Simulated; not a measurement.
# Tl2Ga2Se4, r2SCAN: a self-consistent calculation at fixed positions

Program: an electronic-structure code (development build), plane waves with its own PAW datasets. The cell matches entry 7221239 of the Crystallography Open Database, at 1.016 times its volume per atom.

## Input

Lengths are in Å, energies in eV and positions fractional. Keys for the starting density, mixing and convergence are left out.

```yaml
crystal:
  lattice:
    - [0.0, 0.0, 6.451585]
    - [4.048201, -4.048201, 3.225792]
    - [4.048201, 4.048201, -3.225792]
  atoms:
    - { symbol: Tl, position: [0.25, 0.0, 0.0] }
    - { symbol: Tl, position: [0.75, 0.0, 0.0] }
    - { symbol: Ga, position: [0.75, 0.5, 0.5] }
    - { symbol: Ga, position: [0.25, 0.5, 0.5] }
    - { symbol: Se, position: [0.657, 0.5, 0.814] }
    - { symbol: Se, position: [0.157, 0.186, 0.5] }
    - { symbol: Se, position: [0.343, 0.5, 0.186] }
    - { symbol: Se, position: [0.843, 0.814, 0.5] }
kpoints:
  mp_grid: { grid: [4, 3, 3], shift: [0.0, 0.5, 0.5] }
magnetization:
  spin_polarized: false
scf:
  occupations: { method: fermi_dirac }
  lower_state_search: "off"
hamiltonian:
  pseudopotentials: { kind: paw }
  xc: r2scan
basis:
  ecutwfc: 500
```

## Result

- Free energy: -52415.6440 eV per cell, -6551.9555 eV per atom (its zero depends on the PAW datasets)
- Energy extrapolated to zero smearing: -52415.6434 eV per cell
- Valence electrons: 116
- k-points at the start of the run: 14
- Spin: not polarised

Electrons near each atom are the smooth valence density's integral over a sphere (radii in Å: Tl 1.40, Ga 1.40, Se 1.40). The spheres may overlap, only waves up to 11 Å⁻¹ are summed, and the values aren't ionic charges.

| Atom | Electrons |
|---|---|
| Tl 1 | 11.11 |
| Tl 2 | 11.11 |
| Ga 3 | 12.17 |
| Ga 4 | 12.17 |
| Se 5 | 15.10 |
| Se 6 | 15.10 |
| Se 7 | 15.10 |
| Se 8 | 15.10 |

Long-wave Fourier components of the smooth valence density, as its integral over the cell times exp(-iG·r), in electrons:

| h k l | d, Å | Re | Im |
|---|---|---|---|
| 0 0 1 | 5.725 | -19.0 | 0.00 |
| 0 1 0 | 5.725 | -19.0 | 0.00 |
| 0 1 -1 | 4.048 | 18.4 | 0.00 |
| 0 1 1 | 4.048 | 18.4 | 0.00 |
| 2 1 -1 | 3.226 | 12.4 | 0.00 |
| 1 1 -2 | 3.158 | -34.6 | 0.00 |
| 1 0 1 | 3.158 | -34.6 | 0.00 |
| 1 0 -2 | 3.158 | 34.6 | 0.00 |
| 1 2 -1 | 3.158 | 34.6 | 0.00 |
| 1 -1 0 | 3.158 | 34.6 | 0.00 |
| 1 1 1 | 3.158 | 34.6 | 0.00 |
| 1 -1 -1 | 3.158 | -34.6 | 0.00 |
| 1 2 0 | 3.158 | -34.6 | 0.00 |
| 0 0 2 | 2.862 | 37.0 | 0.00 |

This state isn't known to be the ground state.
